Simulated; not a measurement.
# Be2ZrKF8Sn, a composed functional: a self-consistent calculation at fixed positions

Program: an electronic-structure code (development build), plane waves with its own PAW datasets. The cell is a crystal's, with a point defect. It was generated, and needn't be a real material.

## Input

Lengths are in Å, energies in eV and positions fractional. Keys for the starting density, mixing and convergence are left out.

```yaml
crystal:
  lattice:
    - [5.2582, -0.039262, 0.021421]
    - [-2.663102, 4.536946, -0.04169]
    - [-2.613601, 1.480588, 6.341646]
  atoms:
    - { symbol: Be, position: [0.404173, 0.590393, 0.222296] }
    - { symbol: Be, position: [0.58585, 0.40916, 0.776402] }
    - { symbol: Zr, position: [0.199681, 0.793795, 0.614395] }
    - { symbol: K, position: [0.790006, 0.207111, 0.382052] }
    - { symbol: F, position: [0.325484, 0.672365, 0.988968] }
    - { symbol: F, position: [0.672952, 0.327164, 0.013862] }
    - { symbol: Sn, position: [0.99894, 0.002504, 0.000192] }
    - { symbol: F, position: [0.277139, 0.729938, 0.293235] }
    - { symbol: F, position: [0.277988, 0.254217, 0.29746] }
    - { symbol: F, position: [0.740111, 0.720683, 0.291582] }
    - { symbol: F, position: [0.723201, 0.278104, 0.711817] }
    - { symbol: F, position: [0.260707, 0.276809, 0.709267] }
    - { symbol: F, position: [0.72136, 0.735085, 0.705545] }
kpoints:
  mp_grid: { grid: [4, 4, 3], shift: [0.5, 0.5, 0.5] }
magnetization:
  spin_polarized: false
scf:
  occupations: { method: fermi_dirac, width: 0.0392 }
  lower_state_search: "off"
hamiltonian:
  pseudopotentials: { kind: paw }
  xc: { exchange: r2scan, correlation: pbesol }
total_charge: 1
basis:
  ecutwfc: 500
```

## Result

- Free energy: -18494.4551 eV per cell, -1422.6504 eV per atom (its zero depends on the PAW datasets)
- Energy extrapolated to zero smearing: -18494.4366 eV per cell
- Valence electrons: 94
- k-points at the start of the run: 24
- Spin: not polarised

Electrons near each atom are the smooth valence density's integral over a sphere (radii in Å: Be 1.31, Zr 1.40, K 1.40, F 0.96, Sn 1.40). The spheres may overlap, only waves up to 11 Å⁻¹ are summed, and the values aren't ionic charges.

| Atom | Electrons |
|---|---|
| Be 1 | 7.19 |
| Be 2 | 7.87 |
| Zr 3 | 9.70 |
| K 4 | 7.95 |
| F 5 | 6.82 |
| F 6 | 6.82 |
| Sn 7 | 11.80 |
| F 8 | 6.83 |
| F 9 | 6.83 |
| F 10 | 6.83 |
| F 11 | 6.83 |
| F 12 | 6.84 |
| F 13 | 6.84 |

Long-wave Fourier components of the smooth valence density, as its integral over the cell times exp(-iG·r), in electrons:

| h k l | d, Å | Re | Im |
|---|---|---|---|
| 0 0 1 | 6.362 | 2.17 | 1.18 |
| 1 -1 -1 | 4.434 | 1.61 | 1.63 |
| 0 1 0 | 4.409 | 1.80 | 1.21 |
| 1 0 0 | 4.394 | 1.78 | -1.24 |
| 1 -1 0 | 4.147 | 4.43 | -1.80 |
| 1 0 -1 | 4.081 | 4.88 | 0.86 |
| 0 1 1 | 4.061 | 5.06 | -1.72 |
| 0 1 -1 | 3.303 | -1.25 | -0.72 |
| 1 0 1 | 3.280 | -1.02 | 1.39 |
| 1 -1 -2 | 3.279 | -1.65 | 0.05 |
| 0 0 2 | 3.181 | -9.22 | -0.58 |
| 1 -1 1 | 2.951 | 10.4 | 0.81 |
| 1 0 -2 | 2.915 | 11.0 | 0.07 |
| 0 1 2 | 2.896 | 11.8 | 0.30 |

This state isn't known to be the ground state.
